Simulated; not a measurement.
# Pr4Co4Si2C2, PBE: a self-consistent calculation at fixed positions

Program: an electronic-structure code (development build), plane waves with its own PAW datasets. The cell is strained, with displaced atoms. It was generated, and needn't be a real material.

## Input

Lengths are in Å, energies in eV and positions fractional. Keys for the starting density, mixing and convergence are left out.

```yaml
crystal:
  lattice:
    - [-2.030709, 2.963424, 4.560491]
    - [8.176148, 0.009019, 0.017613]
    - [2.037588, 3.238925, -4.744578]
  atoms:
    - { symbol: Pr, position: [0.329483, 0.39968, 0.678255] }
    - { symbol: Pr, position: [0.319695, 0.874797, 0.684294] }
    - { symbol: Pr, position: [0.653458, 0.105235, 0.283474] }
    - { symbol: Pr, position: [0.712732, 0.598242, 0.33352] }
    - { symbol: Co, position: [0.75247, 0.251541, 0.778616] }
    - { symbol: Co, position: [0.790932, 0.741828, 0.78334] }
    - { symbol: Co, position: [0.239816, 0.250576, 0.204368] }
    - { symbol: Co, position: [0.22165, 0.761712, 0.213037] }
    - { symbol: Si, position: [0.988087, 0.963531, 0.019743] }
    - { symbol: Si, position: [0.008268, 0.496479, 0.036047] }
    - { symbol: C, position: [0.493896, 0.241583, 0.515706] }
    - { symbol: C, position: [0.482484, 0.732146, 0.502969] }
kpoints:
  mp_grid: { grid: [4, 3, 4], shift: [0.5, 0.0, 0.0] }
magnetization:
  spin_polarized: false
scf:
  occupations: { method: fermi_dirac }
  lower_state_search: "off"
hamiltonian:
  pseudopotentials: { kind: paw }
  xc: pbe
basis:
  ecutwfc: 420
```

## Result

- Free energy: -50017.8477 eV per cell, -4168.1540 eV per atom (its zero depends on the PAW datasets)
- Energy extrapolated to zero smearing: -50016.8937 eV per cell
- Valence electrons: 136
- k-points at the start of the run: 24
- Spin: not polarised

Electrons near each atom are the smooth valence density's integral over a sphere (radii in Å: Pr 1.40, Co 1.39, Si 1.40, C 1.06). The spheres may overlap, only waves up to 11 Å⁻¹ are summed, and the values aren't ionic charges.

| Atom | Electrons |
|---|---|
| Pr 1 | 10.44 |
| Pr 2 | 10.41 |
| Pr 3 | 10.39 |
| Pr 4 | 10.41 |
| Co 5 | 17.27 |
| Co 6 | 17.08 |
| Co 7 | 16.99 |
| Co 8 | 17.38 |
| Si 9 | 3.40 |
| Si 10 | 3.26 |
| C 11 | 4.21 |
| C 12 | 4.02 |

Long-wave Fourier components of the smooth valence density, as its integral over the cell times exp(-iG·r), in electrons:

| h k l | d, Å | Re | Im |
|---|---|---|---|
| 0 1 0 | 7.497 | -1.59 | 1.55 |
| 0 0 1 | 5.301 | -2.47 | -0.38 |
| 1 0 0 | 5.021 | -9.65 | -0.56 |
| 1 -1 -1 | 4.930 | 0.74 | -1.19 |
| 0 1 1 | 4.831 | 1.70 | -4.58 |
| 1 -1 0 | 4.710 | -2.44 | -9.84 |
| 1 0 -1 | 4.651 | 47.0 | 0.72 |
| 0 1 -1 | 3.956 | 3.81 | 1.33 |
| 1 1 0 | 3.785 | -0.27 | 4.73 |
| 0 2 0 | 3.749 | -51.4 | 1.33 |
| 1 -2 -1 | 3.736 | -40.3 | -0.95 |
| 0 2 1 | 3.416 | -26.4 | -2.03 |
| 1 -2 0 | 3.408 | -26.8 | 1.31 |
| 1 1 -1 | 3.392 | 0.16 | -1.01 |

This state isn't known to be the ground state.
